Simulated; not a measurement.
# O2S6Cu, r2SCAN: a self-consistent calculation at fixed positions

Program: an electronic-structure code (development build), plane waves with its own PAW datasets. The cell is a known structure type with other elements put in, then strained and with its atoms displaced. It was generated, and needn't be a real material.

## Input

Lengths are in Å, energies in eV and positions fractional. Keys for the starting density, mixing and convergence are left out.

```yaml
crystal:
  lattice:
    - [4.464498, 0.020585, -0.018064]
    - [0.020585, 4.557971, -0.16595]
    - [-0.032522, -0.298779, 8.07255]
  atoms:
    - { symbol: O, position: [0.009077, 0.007384, 0.219745] }
    - { symbol: O, position: [0.030225, 0.009526, 0.773661] }
    - { symbol: S, position: [0.493557, 0.999938, 0.263346] }
    - { symbol: S, position: [0.995668, 0.508828, 0.291127] }
    - { symbol: S, position: [0.50594, 0.011184, 0.742638] }
    - { symbol: S, position: [0.983843, 0.507062, 0.724949] }
    - { symbol: Cu, position: [0.998629, 0.001257, 0.006625] }
    - { symbol: S, position: [0.981605, 0.012836, 0.502329] }
    - { symbol: S, position: [0.467917, 0.492432, 0.50297] }
kpoints:
  mp_grid: { grid: [4, 4, 3], shift: [0.5, 0.0, 0.0] }
magnetization:
  spin_polarized: false
scf:
  occupations: { method: fermi_dirac }
  lower_state_search: "off"
hamiltonian:
  pseudopotentials: { kind: paw }
  xc: r2scan
basis:
  ecutwfc: 500
```

## Result

- Free energy: -13188.0026 eV per cell, -1465.3336 eV per atom (its zero depends on the PAW datasets)
- Energy extrapolated to zero smearing: -13187.9093 eV per cell
- Valence electrons: 67
- k-points at the start of the run: 24
- Spin: not polarised

Electrons near each atom are the smooth valence density's integral over a sphere (radii in Å: O 0.95, S 1.32, Cu 1.40). The spheres may overlap, only waves up to 11 Å⁻¹ are summed, and the values aren't ionic charges.

| Atom | Electrons |
|---|---|
| O 1 | 5.58 |
| O 2 | 5.51 |
| S 3 | 4.91 |
| S 4 | 4.89 |
| S 5 | 4.92 |
| S 6 | 4.89 |
| Cu 7 | 19.01 |
| S 8 | 4.90 |
| S 9 | 4.77 |

Long-wave Fourier components of the smooth valence density, as its integral over the cell times exp(-iG·r), in electrons:

| h k l | d, Å | Re | Im |
|---|---|---|---|
| 0 0 1 | 8.056 | 6.60 | -0.42 |
| 0 1 0 | 4.549 | 26.9 | -1.07 |
| 1 0 0 | 4.464 | 26.6 | -0.95 |
| 0 1 -1 | 4.091 | 18.5 | 0.95 |
| 0 0 2 | 4.028 | 0.05 | -1.03 |
| 1 0 -1 | 3.917 | 16.5 | 0.86 |
| 1 0 1 | 3.892 | 16.6 | -0.53 |
| 0 1 1 | 3.842 | 18.9 | -0.60 |
| 1 1 0 | 3.200 | 17.9 | -0.67 |
| 1 -1 0 | 3.172 | 18.1 | -0.26 |
| 0 1 -2 | 3.132 | 6.20 | 1.80 |
| 1 1 -1 | 3.034 | 12.1 | -0.21 |
| 1 0 -2 | 3.002 | 6.75 | 1.94 |
| 1 -1 1 | 2.999 | 13.2 | -1.16 |

This state isn't known to be the ground state.
